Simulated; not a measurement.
# Yb2B2Ga6, r2SCAN: a self-consistent calculation at fixed positions

Program: an electronic-structure code (development build), plane waves with its own PAW datasets. The cell is a known structure type with other elements put in, then strained and with its atoms displaced. It was generated, and needn't be a real material.

## Input

Lengths are in Å, energies in eV and positions fractional. Keys for the starting density, mixing and convergence are left out.

```yaml
crystal:
  lattice:
    - [2.866425, 4.94187, 0.011293]
    - [-2.844247, 4.929065, 0.012304]
    - [-0.00851, -3.275265, 6.263202]
  atoms:
    - { symbol: Yb, position: [0.003822, 0.002715, 0.004715] }
    - { symbol: Yb, position: [0.497263, 0.504802, 0.503404] }
    - { symbol: B, position: [0.253077, 0.247874, 0.750707] }
    - { symbol: B, position: [0.753801, 0.745326, 0.251831] }
    - { symbol: Ga, position: [0.529965, 0.250544, 0.750195] }
    - { symbol: Ga, position: [0.963767, 0.536461, 0.750728] }
    - { symbol: Ga, position: [0.25538, 0.973019, 0.750111] }
    - { symbol: Ga, position: [0.465473, 0.75325, 0.249923] }
    - { symbol: Ga, position: [0.029227, 0.478448, 0.252436] }
    - { symbol: Ga, position: [0.755615, 0.028939, 0.256007] }
kpoints:
  mp_grid: { grid: [4, 4, 3], shift: [0.5, 0.5, 0.0] }
magnetization:
  spin_polarized: true
  magnetic_field: -234.23
scf:
  occupations: { method: gaussian, width: 0.0154 }
hamiltonian:
  pseudopotentials: { kind: paw }
  xc: r2scan
basis:
  ecutwfc: 500
```

## Result

- Free energy: -50645.9771 eV per cell, -5064.5977 eV per atom (its zero depends on the PAW datasets)
- Energy extrapolated to zero smearing: -50645.9770 eV per cell
- Valence electrons: 132
- k-points at the start of the run: 24
- Spin: collinear
- Total spin moment of the cell: about -0.2 μB

Electrons near each atom are the smooth valence density's integral over a sphere (radii in Å: Yb 1.40, B 1.15, Ga 1.40). The spheres may overlap, only waves up to 11 Å⁻¹ are summed, and the values aren't ionic charges. The spin moments are the program's own, from other spheres that don't overlap.

| Atom | Electrons | Spin moment, μB |
|---|---|---|
| Yb 1 | 22.46 | -0.04 |
| Yb 2 | 22.49 | -0.04 |
| B 3 | 4.62 | 0.00 |
| B 4 | 4.66 | 0.00 |
| Ga 5 | 12.79 | 0.00 |
| Ga 6 | 12.69 | 0.00 |
| Ga 7 | 12.87 | 0.00 |
| Ga 8 | 12.76 | 0.00 |
| Ga 9 | 12.87 | 0.00 |
| Ga 10 | 12.77 | 0.00 |

Long-wave Fourier components of the smooth valence density, as its integral over the cell times exp(-iG·r), in electrons:

| h k l | d, Å | Re | Im |
|---|---|---|---|
| 0 0 1 | 6.271 | -0.57 | -0.17 |
| 1 0 0 | 4.792 | 0.00 | -0.67 |
| 0 1 0 | 4.775 | 0.20 | 1.14 |
| 1 1 -1 | 4.768 | -0.49 | 0.12 |
| 1 1 0 | 4.379 | 21.3 | -0.68 |
| 1 0 -1 | 4.379 | 21.9 | 1.47 |
| 0 1 -1 | 4.364 | 20.7 | 0.08 |
| 1 0 1 | 3.414 | 50.2 | -2.29 |
| 0 1 1 | 3.409 | 51.0 | -1.62 |
| 1 1 -2 | 3.397 | 51.7 | 0.81 |
| 0 0 2 | 3.135 | -25.8 | -0.57 |
| 1 1 1 | 2.999 | 0.45 | -1.71 |
| 1 0 -2 | 2.993 | 0.68 | -0.89 |
| 0 1 -2 | 2.988 | -0.31 | -0.56 |

This state isn't known to be the ground state.
